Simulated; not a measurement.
# S7SeMg2Sc4, PBE: a self-consistent calculation at fixed positions

Program: an electronic-structure code (development build), plane waves with its own PAW datasets. The cell is a crystal's, with a point defect. It was generated, and needn't be a real material.

## Input

Lengths are in Å, energies in eV and positions fractional. Keys for the starting density, mixing and convergence are left out.

```yaml
crystal:
  lattice:
    - [-0.065831, 5.444098, 5.295429]
    - [5.244747, -0.109074, 5.338672]
    - [5.209484, 5.452078, -0.073811]
  atoms:
    - { symbol: S, position: [0.392032, 0.359628, 0.374838] }
    - { symbol: S, position: [0.41838, 0.872272, 0.829998] }
    - { symbol: S, position: [0.386923, 0.408461, 0.844941] }
    - { symbol: S, position: [0.88205, 0.37601, 0.889377] }
    - { symbol: S, position: [0.854134, 0.389761, 0.386215] }
    - { symbol: S, position: [0.862665, 0.854577, 0.858561] }
    - { symbol: Se, position: [0.361597, 0.87569, 0.377782] }
    - { symbol: S, position: [0.887317, 0.84787, 0.402795] }
    - { symbol: Mg, position: [0.994641, 0.016268, 0.004079] }
    - { symbol: Mg, position: [0.247455, 0.256085, 0.258187] }
    - { symbol: Sc, position: [0.64699, 0.606952, 0.654779] }
    - { symbol: Sc, position: [0.106229, 0.63634, 0.654635] }
    - { symbol: Sc, position: [0.633735, 0.632079, 0.111694] }
    - { symbol: Sc, position: [0.625855, 0.130005, 0.617312] }
kpoints:
  mp_grid: { grid: [3, 3, 3], shift: [0.5, 0.0, 0.5] }
magnetization:
  spin_polarized: false
scf:
  occupations: { method: fermi_dirac }
  lower_state_search: "off"
hamiltonian:
  pseudopotentials: { kind: paw }
  xc: pbe
basis:
  ecutwfc: 420
```

## Result

- Free energy: -24197.4066 eV per cell, -1728.3862 eV per atom (its zero depends on the PAW datasets)
- Energy extrapolated to zero smearing: -24197.4065 eV per cell
- Valence electrons: 122
- k-points at the start of the run: 14
- Spin: not polarised

Electrons near each atom are the smooth valence density's integral over a sphere (radii in Å: S 1.32, Se 1.40, Mg 1.40, Sc 1.40). The spheres may overlap, only waves up to 11 Å⁻¹ are summed, and the values aren't ionic charges.

| Atom | Electrons |
|---|---|
| S 1 | 5.41 |
| S 2 | 5.47 |
| S 3 | 5.42 |
| S 4 | 5.50 |
| S 5 | 5.41 |
| S 6 | 5.56 |
| Se 7 | 15.17 |
| S 8 | 5.41 |
| Mg 9 | 8.97 |
| Mg 10 | 9.25 |
| Sc 11 | 9.68 |
| Sc 12 | 9.72 |
| Sc 13 | 9.53 |
| Sc 14 | 9.50 |

Long-wave Fourier components of the smooth valence density, as its integral over the cell times exp(-iG·r), in electrons:

| h k l | d, Å | Re | Im |
|---|---|---|---|
| 0 1 0 | 6.270 | 0.05 | 11.7 |
| 0 0 1 | 6.217 | -11.7 | 2.23 |
| 1 0 0 | 6.207 | -9.73 | 0.98 |
| 1 1 1 | 6.106 | -11.8 | -1.01 |
| 1 0 1 | 5.501 | -3.14 | 10.2 |
| 1 1 0 | 5.353 | -1.42 | -9.79 |
| 0 1 1 | 5.259 | -6.55 | -9.79 |
| 0 1 -1 | 3.878 | 6.74 | 3.30 |
| 1 -1 0 | 3.838 | 6.49 | -4.20 |
| 2 1 1 | 3.796 | 24.6 | 0.80 |
| 1 1 2 | 3.766 | 24.3 | -1.87 |
| 1 0 -1 | 3.763 | 25.2 | 2.49 |
| 1 2 1 | 3.740 | 6.41 | -6.68 |
| 1 -1 1 | 3.331 | 22.8 | -4.25 |

This state isn't known to be the ground state.
